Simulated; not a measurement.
# Lu2O8Cr2, r2SCAN: a self-consistent calculation at fixed positions

Program: an electronic-structure code (development build), plane waves with its own PAW datasets. The cell matches entry 7222222 of the Crystallography Open Database, at 0.972 times its volume per atom.

## Input

Lengths are in Å, energies in eV and positions fractional. Keys for the starting density, mixing and convergence are left out.

```yaml
crystal:
  lattice:
    - [-3.47564715, 3.47564715, 3.06532013]
    - [3.47564715, -3.47564715, 3.06532013]
    - [3.47564715, 3.47564715, -3.06532013]
  atoms:
    - { symbol: Lu, position: [0.0, 0.0, 0.0] }
    - { symbol: Lu, position: [0.75, 0.25, 0.5] }
    - { symbol: O, position: [0.511, 0.331, 0.18] }
    - { symbol: O, position: [0.081, 0.401, 0.32] }
    - { symbol: O, position: [0.151, 0.331, 0.82] }
    - { symbol: O, position: [0.081, 0.761, 0.68] }
    - { symbol: O, position: [0.239, 0.919, 0.32] }
    - { symbol: O, position: [0.669, 0.489, 0.82] }
    - { symbol: O, position: [0.599, 0.919, 0.68] }
    - { symbol: O, position: [0.669, 0.849, 0.18] }
    - { symbol: Cr, position: [0.5, 0.5, 0.0] }
    - { symbol: Cr, position: [0.25, 0.75, 0.5] }
kpoints:
  mp_grid: { grid: [4, 4, 4], shift: [0.5, 0.5, 0.5] }
magnetization:
  spin_polarized: false
scf:
  occupations: { method: fermi_dirac, width: 0.0293 }
  lower_state_search: "off"
hamiltonian:
  pseudopotentials: { kind: paw }
  xc: r2scan
basis:
  ecutwfc: 500
```

## Result

- Free energy: -40812.7954 eV per cell, -3401.0663 eV per atom (its zero depends on the PAW datasets)
- Energy extrapolated to zero smearing: -40812.7788 eV per cell
- Valence electrons: 126
- k-points at the start of the run: 11
- Spin: not polarised

Electrons near each atom are the smooth valence density's integral over a sphere (radii in Å: Lu 1.40, O 0.95, Cr 1.40). The spheres may overlap, only waves up to 11 Å⁻¹ are summed, and the values aren't ionic charges.

| Atom | Electrons |
|---|---|
| Lu 1 | 22.91 |
| Lu 2 | 22.91 |
| O 3 | 5.84 |
| O 4 | 5.84 |
| O 5 | 5.84 |
| O 6 | 5.84 |
| O 7 | 5.84 |
| O 8 | 5.84 |
| O 9 | 5.84 |
| O 10 | 5.84 |
| Cr 11 | 17.30 |
| Cr 12 | 17.30 |

Long-wave Fourier components of the smooth valence density, as its integral over the cell times exp(-iG·r), in electrons:

| h k l | d, Å | Re | Im |
|---|---|---|---|
| 0 1 0 | 4.598 | 7.25 | -7.25 |
| 0 1 -1 | 4.598 | 7.25 | 7.25 |
| 1 0 0 | 4.598 | 7.25 | 7.25 |
| 1 0 -1 | 4.598 | 7.25 | -7.25 |
| 1 -1 1 | 3.476 | 64.0 | 0.00 |
| 1 -1 -1 | 3.476 | 64.0 | 0.00 |
| 0 1 -2 | 2.773 | 0.63 | -0.63 |
| 0 1 1 | 2.773 | 0.63 | 0.63 |
| 1 0 1 | 2.773 | 0.63 | -0.63 |
| 1 0 -2 | 2.773 | 0.63 | 0.63 |
| 1 -2 0 | 2.773 | 0.63 | -0.63 |
| 1 -2 1 | 2.773 | 0.63 | 0.63 |
| 2 -1 0 | 2.773 | 0.63 | -0.63 |
| 2 -1 -1 | 2.773 | 0.63 | 0.63 |

This state isn't known to be the ground state.
